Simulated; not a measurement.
# Cs2Co2Si6, PBEsol: a self-consistent calculation at fixed positions

Program: an electronic-structure code (development build), plane waves with its own PAW datasets. The cell is a known structure type with other elements put in, at an estimated volume. It was generated, and needn't be a real material.

## Input

Lengths are in Å, energies in eV and positions fractional. Keys for the starting density, mixing and convergence are left out.

```yaml
crystal:
  lattice:
    - [6.602383, 0.0, 0.0]
    - [-3.301192, 5.717833, 0.0]
    - [0.0, 0.0, 5.529412]
  atoms:
    - { symbol: Cs, position: [0.3333, 0.6667, 0.75] }
    - { symbol: Cs, position: [0.6666, 0.3333, 0.25] }
    - { symbol: Co, position: [0.0, 0.0, 0.0] }
    - { symbol: Co, position: [0.0, 0.0, 0.5] }
    - { symbol: Si, position: [0.1545, 0.8455, 0.25] }
    - { symbol: Si, position: [0.309, 0.1545, 0.75] }
    - { symbol: Si, position: [0.1545, 0.309, 0.25] }
    - { symbol: Si, position: [0.8455, 0.1545, 0.75] }
    - { symbol: Si, position: [0.691, 0.8455, 0.25] }
    - { symbol: Si, position: [0.8455, 0.691, 0.75] }
kpoints:
  mp_grid: { grid: [3, 3, 3], shift: [0.0, 0.0, 0.0] }
magnetization:
  spin_polarized: false
scf:
  occupations: { method: fermi_dirac, width: 0.0729 }
  lower_state_search: "off"
hamiltonian:
  pseudopotentials: { kind: paw }
  xc: pbesol
basis:
  ecutwfc: 420
```

## Result

- Free energy: -25083.8644 eV per cell, -2508.3864 eV per atom (its zero depends on the PAW datasets)
- Energy extrapolated to zero smearing: -25083.8348 eV per cell
- Valence electrons: 76
- k-points at the start of the run: 8
- Spin: not polarised

Electrons near each atom are the smooth valence density's integral over a sphere (radii in Å: Cs 1.40, Co 1.39, Si 1.40). The spheres may overlap, only waves up to 11 Å⁻¹ are summed, and the values aren't ionic charges.

| Atom | Electrons |
|---|---|
| Cs 1 | 6.74 |
| Cs 2 | 6.74 |
| Co 3 | 17.61 |
| Co 4 | 17.61 |
| Si 5 | 3.21 |
| Si 6 | 3.21 |
| Si 7 | 3.21 |
| Si 8 | 3.21 |
| Si 9 | 3.21 |
| Si 10 | 3.21 |

Long-wave Fourier components of the smooth valence density, as its integral over the cell times exp(-iG·r), in electrons:

| h k l | d, Å | Re | Im |
|---|---|---|---|
| 0 1 0 | 5.718 | 28.9 | 0.00 |
| 1 0 0 | 5.718 | 28.9 | 0.00 |
| 1 -1 0 | 5.718 | 28.9 | 0.00 |
| 0 1 1 | 3.975 | -5.22 | 0.00 |
| 0 1 -1 | 3.975 | 5.22 | 0.00 |
| 1 0 1 | 3.975 | 5.22 | 0.00 |
| 1 0 -1 | 3.975 | -5.22 | 0.00 |
| 1 -1 1 | 3.975 | -5.22 | 0.00 |
| 1 -1 -1 | 3.975 | 5.22 | 0.00 |
| 1 1 0 | 3.301 | 31.2 | 0.00 |
| 1 -2 0 | 3.301 | 31.2 | 0.00 |
| 2 -1 0 | 3.301 | 31.2 | 0.00 |
| 0 2 0 | 2.859 | 19.4 | 0.00 |
| 2 0 0 | 2.859 | 19.4 | 0.00 |

This state isn't known to be the ground state.
